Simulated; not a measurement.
# RuHSe2, revPBE: a self-consistent calculation at fixed positions

Program: an electronic-structure code (development build), plane waves with its own PAW datasets. The cell is a crystal's, with a point defect. It was generated, and needn't be a real material.

## Input

Lengths are in Å, energies in eV and positions fractional. Keys for the starting density, mixing and convergence are left out.

```yaml
crystal:
  lattice:
    - [3.735617, 0.04052, 0.037214]
    - [-1.832717, 3.264666, -0.028903]
    - [0.060754, -0.019409, 6.073779]
  atoms:
    - { symbol: Ru, position: [0.396268, 0.645534, 0.995893] }
    - { symbol: H, position: [0.678903, 0.377566, 0.511408] }
    - { symbol: Se, position: [0.334535, 0.636756, 0.422583] }
    - { symbol: Se, position: [0.694664, 0.287709, 0.898233] }
kpoints:
  mp_grid: { grid: [6, 6, 3], shift: [0.5, 0.5, 0.5] }
magnetization:
  spin_polarized: false
scf:
  occupations: { method: fermi_dirac }
  lower_state_search: "off"
hamiltonian:
  pseudopotentials: { kind: paw }
  xc: revpbe
basis:
  ecutwfc: 420
```

## Result

- Free energy: -16844.6709 eV per cell, -4211.1677 eV per atom (its zero depends on the PAW datasets)
- Energy extrapolated to zero smearing: -16844.6418 eV per cell
- Valence electrons: 49
- k-points at the start of the run: 54
- Spin: not polarised

Electrons near each atom are the smooth valence density's integral over a sphere (radii in Å: Ru 1.40, H 0.66, Se 1.40). The spheres may overlap, only waves up to 11 Å⁻¹ are summed, and the values aren't ionic charges.

| Atom | Electrons |
|---|---|
| Ru 1 | 15.51 |
| H 2 | 0.48 |
| Se 3 | 14.79 |
| Se 4 | 15.68 |

Long-wave Fourier components of the smooth valence density, as the integral over the cell of the density times exp(-iG·r), in electrons:

| h k l | d, Å | Re | Im |
|---|---|---|---|
| 0 0 1 | 6.073 | 11.8 | 2.23 |
| 0 1 0 | 3.284 | -17.0 | 5.33 |
| 1 0 0 | 3.277 | -18.2 | -4.81 |
| 1 -1 0 | 3.217 | -13.2 | 14.1 |
| 0 0 2 | 3.036 | 19.6 | 19.9 |
| 1 0 1 | 2.901 | -15.4 | 10.0 |
| 0 1 -1 | 2.897 | -10.9 | -9.08 |
| 0 1 1 | 2.881 | 8.45 | -5.94 |
| 1 -1 1 | 2.867 | 4.08 | -7.31 |
| 1 0 -1 | 2.867 | 4.69 | 9.68 |
| 1 -1 -1 | 2.819 | -11.6 | -0.06 |
| 1 0 2 | 2.243 | -10.4 | -12.4 |
| 0 1 -2 | 2.237 | -10.6 | 13.2 |
| 1 -1 2 | 2.231 | -6.33 | 0.51 |

This state isn't known to be the ground state.
